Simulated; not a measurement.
# Na2F12P2W, r2SCAN: a self-consistent calculation at fixed positions

Program: an electronic-structure code (development build), plane waves with its own PAW datasets. The cell is a crystal's, with a point defect. It was generated, and needn't be a real material.

## Input

Lengths are in Å, energies in eV and positions fractional. Keys for the starting density, mixing and convergence are left out.

```yaml
crystal:
  lattice:
    - [-3.827126, 0.031058, 3.911306]
    - [3.824142, -0.05305, 3.908322]
    - [-0.084108, 7.854416, -0.021992]
  atoms:
    - { symbol: Na, position: [0.005004, 0.987476, 0.493249] }
    - { symbol: Na, position: [0.505221, 0.498493, 0.000943] }
    - { symbol: F, position: [0.298895, 0.712914, 0.49476] }
    - { symbol: F, position: [0.799167, 0.202282, 0.003689] }
    - { symbol: F, position: [0.974887, 0.997537, 0.194572] }
    - { symbol: F, position: [0.502403, 0.490776, 0.703973] }
    - { symbol: F, position: [0.202638, 0.791763, 0.008284] }
    - { symbol: F, position: [0.700349, 0.30181, 0.517888] }
    - { symbol: F, position: [0.007582, 5.5e-05, 0.799863] }
    - { symbol: F, position: [0.50545, 0.501619, 0.301734] }
    - { symbol: F, position: [0.212089, 0.214128, 0.003247] }
    - { symbol: F, position: [0.698131, 0.727446, 0.500619] }
    - { symbol: F, position: [0.308857, 0.305254, 0.492863] }
    - { symbol: F, position: [0.795266, 0.809532, 0.997035] }
    - { symbol: P, position: [0.00671, 0.984958, 0.003582] }
    - { symbol: P, position: [0.501868, 0.501437, 0.499153] }
    - { symbol: W, position: [0.471947, 0.009218, 0.267951] }
kpoints:
  mp_grid: { grid: [4, 4, 3], shift: [0.5, 0.5, 0.0] }
magnetization:
  spin_polarized: false
scf:
  occupations: { method: fermi_dirac }
  lower_state_search: "off"
hamiltonian:
  pseudopotentials: { kind: paw }
  xc: r2scan
basis:
  ecutwfc: 500
```

## Result

- Free energy: -24606.6031 eV per cell, -1447.4472 eV per atom (its zero depends on the PAW datasets)
- Energy extrapolated to zero smearing: -24606.4807 eV per cell
- Valence electrons: 126
- k-points at the start of the run: 24
- Spin: not polarised

Electrons near each atom are the smooth valence density's integral over a sphere (radii in Å: Na 1.40, F 0.96, P 1.39, W 1.40). The spheres may overlap, only waves up to 11 Å⁻¹ are summed, and the values aren't ionic charges.

| Atom | Electrons |
|---|---|
| Na 1 | 8.36 |
| Na 2 | 8.33 |
| F 3 | 6.91 |
| F 4 | 6.90 |
| F 5 | 6.97 |
| F 6 | 6.89 |
| F 7 | 6.97 |
| F 8 | 6.95 |
| F 9 | 6.88 |
| F 10 | 6.93 |
| F 11 | 6.82 |
| F 12 | 6.85 |
| F 13 | 6.96 |
| F 14 | 6.96 |
| P 15 | 12.56 |
| P 16 | 12.34 |
| W 17 | 12.15 |

Long-wave Fourier components of the smooth valence density, as its integral over the cell times exp(-iG·r), in electrons:

| h k l | d, Å | Re | Im |
|---|---|---|---|
| 0 0 1 | 7.853 | -1.02 | -13.1 |
| 1 0 0 | 5.471 | -12.3 | -1.02 |
| 0 1 0 | 5.466 | 12.1 | 0.19 |
| 0 1 -1 | 4.528 | 10.3 | 9.74 |
| 1 0 1 | 4.513 | 12.3 | 10.2 |
| 1 0 -1 | 4.465 | 16.4 | -8.88 |
| 0 1 1 | 4.446 | 11.1 | -11.8 |
| 0 0 2 | 3.926 | 38.5 | 1.25 |
| 1 1 0 | 3.910 | 37.8 | 1.72 |
| 1 -1 0 | 3.825 | 37.5 | -2.26 |
| 1 1 -1 | 3.508 | 1.23 | -8.10 |
| 1 1 1 | 3.492 | 0.74 | 9.07 |
| 1 -1 1 | 3.469 | 0.89 | 9.19 |
| 1 -1 -1 | 3.410 | 1.50 | -6.50 |

This state isn't known to be the ground state.
